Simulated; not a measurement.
# Rb4In6, PBE: a self-consistent calculation at fixed positions

Program: an electronic-structure code (development build), plane waves with its own PAW datasets. The cell is a known structure type with other elements put in, then strained and with its atoms displaced. It was generated, and needn't be a real material.

## Input

Lengths are in Å, energies in eV and positions fractional. Keys for the starting density, mixing and convergence are left out.

```yaml
crystal:
  lattice:
    - [-0.002911, 6.780559, 0.036237]
    - [6.904635, -0.002911, 0.013258]
    - [3.435022, 3.345528, -8.232046]
  atoms:
    - { symbol: Rb, position: [0.249649, 0.748533, 0.499964] }
    - { symbol: In, position: [0.996477, 0.28423, 0.009688] }
    - { symbol: In, position: [0.715983, 0.006885, 0.983013] }
    - { symbol: In, position: [0.994972, 0.702962, 0.01057] }
    - { symbol: In, position: [0.290733, 0.996749, 0.987563] }
    - { symbol: In, position: [0.146966, 0.150173, 0.716763] }
    - { symbol: In, position: [0.852612, 0.854968, 0.285538] }
    - { symbol: Rb, position: [0.390775, 0.383356, 0.227361] }
    - { symbol: Rb, position: [0.608442, 0.60927, 0.774364] }
    - { symbol: Rb, position: [0.748471, 0.248904, 0.499151] }
kpoints:
  mp_grid: { grid: [3, 3, 2], shift: [0.0, 0.0, 0.5] }
magnetization:
  spin_polarized: false
scf:
  occupations: { method: fermi_dirac }
  lower_state_search: "off"
hamiltonian:
  pseudopotentials: { kind: paw }
  xc: pbe
basis:
  ecutwfc: 420
```

## Result

- Free energy: -46657.7756 eV per cell, -4665.7776 eV per atom (its zero depends on the PAW datasets)
- Energy extrapolated to zero smearing: -46657.7593 eV per cell
- Valence electrons: 114
- k-points at the start of the run: 9
- Spin: not polarised

Electrons near each atom are the smooth valence density's integral over a sphere (radii in Å: Rb 1.40, In 1.40). The spheres may overlap, only waves up to 11 Å⁻¹ are summed, and the values aren't ionic charges.

| Atom | Electrons |
|---|---|
| Rb 1 | 7.45 |
| In 2 | 11.51 |
| In 3 | 11.51 |
| In 4 | 11.52 |
| In 5 | 11.54 |
| In 6 | 11.44 |
| In 7 | 11.42 |
| Rb 8 | 7.45 |
| Rb 9 | 7.45 |
| Rb 10 | 7.45 |

Long-wave Fourier components of the smooth valence density, as its integral over the cell times exp(-iG·r), in electrons:

| h k l | d, Å | Re | Im |
|---|---|---|---|
| 0 0 1 | 8.256 | 29.2 | 0.67 |
| 0 1 0 | 6.379 | 19.6 | -0.98 |
| 0 1 1 | 6.361 | 20.8 | 1.44 |
| 1 0 0 | 6.296 | 19.8 | 0.73 |
| 1 0 1 | 6.249 | 21.2 | -1.29 |
| 1 -1 0 | 4.840 | 10.1 | 0.25 |
| 1 1 1 | 4.836 | 10.9 | -0.70 |
| 0 1 -1 | 4.312 | 2.80 | -2.18 |
| 0 1 2 | 4.296 | 3.36 | 4.37 |
| 1 0 -1 | 4.296 | 3.27 | 2.13 |
| 1 0 2 | 4.251 | 3.39 | -2.60 |
| 1 1 0 | 4.191 | -0.83 | 0.08 |
| 1 -1 -1 | 4.184 | -0.29 | 0.06 |
| 1 -1 1 | 4.167 | -1.61 | -0.14 |

This state isn't known to be the ground state.
